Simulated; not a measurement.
# Rb2Pa2F12, a composed functional: a self-consistent calculation at fixed positions

Program: an electronic-structure code (development build), plane waves with its own PAW datasets. The cell matches entry 1008938 of the Crystallography Open Database, at 1.001 times its volume per atom.

## Input

Lengths are in Å, energies in eV and positions fractional. Keys for the starting density, mixing and convergence are left out.

```yaml
crystal:
  lattice:
    - [4.025426, 6.014407, 0.0]
    - [4.025426, -6.014407, 0.0]
    - [0.0, 0.0, -5.862659]
  atoms:
    - { symbol: Rb, position: [0.25, 0.75, 0.5468] }
    - { symbol: Rb, position: [0.75, 0.25, 0.4532] }
    - { symbol: Pa, position: [0.5, 0.0, 0.0] }
    - { symbol: Pa, position: [0.0, 0.5, 0.0] }
    - { symbol: F, position: [0.4294, 0.5706, 0.8541] }
    - { symbol: F, position: [0.0706, 0.9294, 0.8541] }
    - { symbol: F, position: [0.5706, 0.4294, 0.1459] }
    - { symbol: F, position: [0.9294, 0.0706, 0.1459] }
    - { symbol: F, position: [0.6855, 0.9263, 0.7524] }
    - { symbol: F, position: [0.8145, 0.5737, 0.7524] }
    - { symbol: F, position: [0.9263, 0.6855, 0.2476] }
    - { symbol: F, position: [0.5737, 0.8145, 0.2476] }
    - { symbol: F, position: [0.3145, 0.0737, 0.2476] }
    - { symbol: F, position: [0.1855, 0.4263, 0.2476] }
    - { symbol: F, position: [0.0737, 0.3145, 0.7524] }
    - { symbol: F, position: [0.4263, 0.1855, 0.7524] }
kpoints:
  mp_grid: { grid: [3, 3, 3], shift: [0.0, 0.0, 0.0] }
magnetization:
  spin_polarized: false
scf:
  occupations: { method: fermi_dirac }
  lower_state_search: "off"
hamiltonian:
  pseudopotentials: { kind: paw }
  xc: { exchange: r2scan, correlation: pbesol }
basis:
  ecutwfc: 500
```

## Result

- Free energy: -43660.6632 eV per cell, -2728.7915 eV per atom (its zero depends on the PAW datasets)
- Energy extrapolated to zero smearing: -43660.6302 eV per cell
- Valence electrons: 128
- k-points at the start of the run: 8
- Spin: not polarised

Electrons near each atom are the smooth valence density's integral over a sphere (radii in Å: Rb 1.40, Pa 1.40, F 0.96). The spheres may overlap, only waves up to 11 Å⁻¹ are summed, and the values aren't ionic charges.

| Atom | Electrons |
|---|---|
| Rb 1 | 7.51 |
| Rb 2 | 7.51 |
| Pa 3 | 9.55 |
| Pa 4 | 9.55 |
| F 5 | 6.59 |
| F 6 | 6.59 |
| F 7 | 6.59 |
| F 8 | 6.59 |
| F 9 | 6.68 |
| F 10 | 6.68 |
| F 11 | 6.68 |
| F 12 | 6.68 |
| F 13 | 6.68 |
| F 14 | 6.68 |
| F 15 | 6.68 |
| F 16 | 6.68 |

Long-wave Fourier components of the smooth valence density, as the integral over the cell of the density times exp(-iG·r), in electrons:

| h k l | d, Å | Re | Im |
|---|---|---|---|
| 1 -1 0 | 6.014 | -12.1 | 0.00 |
| 0 0 1 | 5.863 | 22.1 | 0.00 |
| 0 1 1 | 4.409 | -0.32 | 0.00 |
| 0 1 -1 | 4.409 | 0.32 | 0.00 |
| 1 0 1 | 4.409 | 0.32 | 0.00 |
| 1 0 -1 | 4.409 | -0.32 | 0.00 |
| 1 -1 1 | 4.198 | 6.70 | 0.00 |
| 1 -1 -1 | 4.198 | 6.70 | 0.00 |
| 1 1 0 | 4.025 | -15.2 | 0.00 |
| 0 2 0 | 3.345 | 14.3 | 0.00 |
| 2 0 0 | 3.345 | 14.3 | 0.00 |
| 1 1 1 | 3.318 | -6.32 | 0.00 |
| 1 1 -1 | 3.318 | -6.32 | 0.00 |
| 1 -2 1 | 3.061 | 3.19 | 0.00 |

This state isn't known to be the ground state.
